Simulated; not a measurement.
# BiRb2Br6, r2SCAN: a self-consistent calculation at fixed positions

Program: an electronic-structure code (development build), plane waves with its own PAW datasets. The cell is a known structure type with other elements put in, then strained and with its atoms displaced. It was generated, and needn't be a real material.

## Input

Lengths are in Å, energies in eV and positions fractional. Keys for the starting density, mixing and convergence are left out.

```yaml
crystal:
  lattice:
    - [-0.085266, 5.287978, 5.216307]
    - [5.183987, 0.061131, 5.06991]
    - [5.209684, 5.167278, 0.035433]
  atoms:
    - { symbol: Bi, position: [0.017681, 0.998371, 0.005803] }
    - { symbol: Rb, position: [0.238286, 0.266751, 0.257686] }
    - { symbol: Rb, position: [0.749147, 0.73857, 0.744468] }
    - { symbol: Br, position: [0.758013, 0.228597, 0.238325] }
    - { symbol: Br, position: [0.248496, 0.759873, 0.205327] }
    - { symbol: Br, position: [0.223618, 0.777721, 0.759609] }
    - { symbol: Br, position: [0.765225, 0.252467, 0.75532] }
    - { symbol: Br, position: [0.223445, 0.21344, 0.801942] }
    - { symbol: Br, position: [0.767695, 0.762061, 0.235042] }
kpoints:
  mp_grid: { grid: [3, 3, 3], shift: [0.5, 0.0, 0.0] }
magnetization:
  spin_polarized: false
scf:
  occupations: { method: fermi_dirac }
  lower_state_search: "off"
hamiltonian:
  pseudopotentials: { kind: paw }
  xc: r2scan
total_charge: -1
basis:
  ecutwfc: 500
```

## Result

- Free energy: -35722.4183 eV per cell, -3969.1576 eV per atom (its zero depends on the PAW datasets)
- Energy extrapolated to zero smearing: -35722.4183 eV per cell
- Valence electrons: 76
- k-points at the start of the run: 14
- Spin: not polarised

Electrons near each atom are the smooth valence density's integral over a sphere (radii in Å: Bi 1.40, Rb 1.40, Br 1.40). The spheres may overlap, only waves up to 11 Å⁻¹ are summed, and the values aren't ionic charges.

| Atom | Electrons |
|---|---|
| Bi 1 | 13.80 |
| Rb 2 | 7.46 |
| Rb 3 | 7.46 |
| Br 4 | 6.33 |
| Br 5 | 6.50 |
| Br 6 | 6.33 |
| Br 7 | 6.26 |
| Br 8 | 6.63 |
| Br 9 | 6.32 |

Long-wave Fourier components of the smooth valence density, as its integral over the cell times exp(-iG·r), in electrons:

| h k l | d, Å | Re | Im |
|---|---|---|---|
| 1 0 0 | 6.125 | 16.2 | -1.03 |
| 1 1 1 | 5.993 | 17.8 | -1.28 |
| 0 0 1 | 5.937 | 16.5 | -0.48 |
| 0 1 0 | 5.897 | 14.6 | 0.24 |
| 0 1 1 | 5.238 | 9.43 | 0.62 |
| 1 0 1 | 5.194 | 9.24 | -3.21 |
| 1 1 0 | 5.122 | 9.52 | -2.97 |
| 2 1 1 | 3.713 | 12.0 | -1.02 |
| 1 -1 0 | 3.709 | 12.1 | -1.51 |
| 1 0 -1 | 3.702 | 12.4 | -3.00 |
| 1 1 2 | 3.669 | 12.2 | -4.14 |
| 1 2 1 | 3.624 | 11.9 | -1.84 |
| 0 1 -1 | 3.585 | 12.5 | -0.03 |
| 1 -1 -1 | 3.189 | 5.51 | -0.81 |

This state isn't known to be the ground state.
